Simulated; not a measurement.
# Tm4KGe4Ni2, a composed functional: a self-consistent calculation at fixed positions

Program: an electronic-structure code (development build), plane waves with its own PAW datasets. The cell is a known structure type with other elements put in, at an estimated volume. It was generated, and needn't be a real material.

## Input

Lengths are in Å, energies in eV and positions fractional. Keys for the starting density, mixing and convergence are left out.

```yaml
crystal:
  lattice:
    - [0.0, 4.254425, 0.0]
    - [7.772144, -2.127212, 0.0]
    - [2.250187, 0.0, -6.711478]
  atoms:
    - { symbol: Tm, position: [0.4094, 0.8188, 0.38885] }
    - { symbol: Tm, position: [0.5906, 0.1812, 0.61115] }
    - { symbol: Tm, position: [0.3447, 0.6894, 0.93666] }
    - { symbol: Tm, position: [0.6553, 0.3106, 0.06334] }
    - { symbol: K, position: [0.0, 0.0, 0.0] }
    - { symbol: Ge, position: [0.20088, 0.40176, 0.7371] }
    - { symbol: Ge, position: [0.79912, 0.59824, 0.2629] }
    - { symbol: Ge, position: [0.06519, 0.13038, 0.33771] }
    - { symbol: Ge, position: [0.93481, 0.86962, 0.66229] }
    - { symbol: Ni, position: [0.21809, 0.43618, 0.3616] }
    - { symbol: Ni, position: [0.78191, 0.56382, 0.6384] }
kpoints:
  mp_grid: { grid: [5, 3, 3], shift: [0.5, 0.5, 0.0] }
magnetization:
  spin_polarized: false
scf:
  occupations: { method: fermi_dirac }
  lower_state_search: standard
hamiltonian:
  pseudopotentials: { kind: paw }
  xc: { exchange: r2scan, correlation: pbesol }
basis:
  ecutwfc: 500
```

## Result

- Free energy: -82216.7579 eV per cell, -7474.2507 eV per atom (its zero depends on the PAW datasets)
- Energy extrapolated to zero smearing: -82216.1453 eV per cell
- Valence electrons: 193
- k-points at the start of the run: 23
- Spin: not polarised

Electrons near each atom are the smooth valence density's integral over a sphere (radii in Å: Tm 1.40, K 1.40, Ge 1.40, Ni 1.38). The spheres may overlap, only waves up to 11 Å⁻¹ are summed, and the values aren't ionic charges.

| Atom | Electrons |
|---|---|
| Tm 1 | 20.89 |
| Tm 2 | 20.89 |
| Tm 3 | 20.88 |
| Tm 4 | 20.88 |
| K 5 | 8.04 |
| Ge 6 | 13.19 |
| Ge 7 | 13.19 |
| Ge 8 | 13.26 |
| Ge 9 | 13.26 |
| Ni 10 | 17.71 |
| Ni 11 | 17.71 |

Long-wave Fourier components of the smooth valence density, as its integral over the cell times exp(-iG·r), in electrons:

| h k l | d, Å | Re | Im |
|---|---|---|---|
| 0 1 0 | 7.369 | -25.1 | 0.00 |
| 0 0 1 | 6.712 | -23.2 | 0.00 |
| 0 1 1 | 6.002 | -9.21 | 0.00 |
| 0 1 -1 | 4.324 | -4.37 | 0.00 |
| 1 0 0 | 4.088 | -11.1 | 0.00 |
| 1 -1 0 | 4.088 | -11.1 | 0.00 |
| 0 2 1 | 3.776 | -9.45 | 0.00 |
| 0 2 0 | 3.684 | -15.9 | 0.00 |
| 1 0 1 | 3.636 | -14.2 | 0.00 |
| 1 -1 -1 | 3.636 | -14.2 | 0.00 |
| 0 1 2 | 3.503 | -15.9 | 0.00 |
| 1 0 -1 | 3.362 | 5.52 | 0.00 |
| 1 -1 1 | 3.362 | 5.52 | 0.00 |
| 0 0 2 | 3.356 | -0.19 | 0.00 |

This state isn't known to be the ground state.
